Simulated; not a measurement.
# Cu4O4K4, PBE: a self-consistent calculation at fixed positions

Program: an electronic-structure code (development build), plane waves with its own PAW datasets. The cell is strained, with displaced atoms. It was generated, and needn't be a real material.

## Input

Lengths are in Å, energies in eV and positions fractional. Keys for the starting density, mixing and convergence are left out.

```yaml
crystal:
  lattice:
    - [0.005812, -0.049543, 5.485889]
    - [4.420574, -4.62339, 2.790516]
    - [4.595398, 4.804027, -2.780526]
  atoms:
    - { symbol: Cu, position: [0.135687, 0.994394, 0.269191] }
    - { symbol: Cu, position: [0.140618, 0.737241, 0.001358] }
    - { symbol: Cu, position: [0.878149, 0.996633, 0.706207] }
    - { symbol: Cu, position: [0.865879, 0.266444, 0.000636] }
    - { symbol: O, position: [0.979605, 0.273307, 0.268932] }
    - { symbol: O, position: [0.284346, 0.73243, 0.277846] }
    - { symbol: O, position: [0.020307, 0.724251, 0.73868] }
    - { symbol: O, position: [0.705254, 0.279225, 0.707683] }
    - { symbol: K, position: [0.504155, 0.692385, 0.69926] }
    - { symbol: K, position: [0.191289, 0.307314, 0.6771] }
    - { symbol: K, position: [0.497207, 0.308771, 0.307595] }
    - { symbol: K, position: [0.809428, 0.68683, 0.309219] }
kpoints:
  mp_grid: { grid: [4, 3, 3], shift: [0.0, 0.5, 0.5] }
magnetization:
  spin_polarized: true
scf:
  occupations: { method: fermi_dirac }
hamiltonian:
  pseudopotentials: { kind: paw }
  xc: pbe
basis:
  ecutwfc: 420
```

## Result

- Free energy: -34922.7840 eV per cell, -2910.2320 eV per atom (its zero depends on the PAW datasets)
- Energy extrapolated to zero smearing: -34922.7836 eV per cell
- Valence electrons: 136
- k-points at the start of the run: 19
- Spin: collinear, with every site's spin moment under 0.01 μB

Electrons near each atom are the smooth valence density's integral over a sphere (radii in Å: Cu 1.40, O 0.95, K 1.40). The spheres may overlap, only waves up to 11 Å⁻¹ are summed, and the values aren't ionic charges.

| Atom | Electrons |
|---|---|
| Cu 1 | 19.82 |
| Cu 2 | 19.40 |
| Cu 3 | 19.40 |
| Cu 4 | 19.06 |
| O 5 | 5.72 |
| O 6 | 5.77 |
| O 7 | 5.76 |
| O 8 | 5.64 |
| K 9 | 7.86 |
| K 10 | 7.87 |
| K 11 | 7.85 |
| K 12 | 7.87 |

Long-wave Fourier components of the smooth valence density, as the integral over the cell of the density times exp(-iG·r), in electrons:

| h k l | d, Å | Re | Im |
|---|---|---|---|
| 0 0 1 | 6.627 | 13.6 | -1.00 |
| 0 1 0 | 6.371 | 17.6 | 0.97 |
| 1 1 -1 | 4.772 | 44.2 | -2.32 |
| 1 0 0 | 4.697 | 44.7 | -1.49 |
| 1 1 0 | 4.691 | 48.5 | -1.42 |
| 0 1 -1 | 4.686 | -5.28 | 2.03 |
| 1 0 -1 | 4.680 | 40.9 | -2.15 |
| 0 1 1 | 4.505 | -5.86 | 0.73 |
| 1 1 -2 | 3.372 | -5.93 | 4.70 |
| 1 0 1 | 3.323 | -2.88 | -1.84 |
| 0 0 2 | 3.313 | -31.3 | -5.32 |
| 1 2 -1 | 3.307 | -5.00 | 0.50 |
| 1 0 -2 | 3.305 | -5.01 | 4.87 |
| 1 1 1 | 3.288 | -3.90 | -2.35 |

This state isn't known to be the ground state.
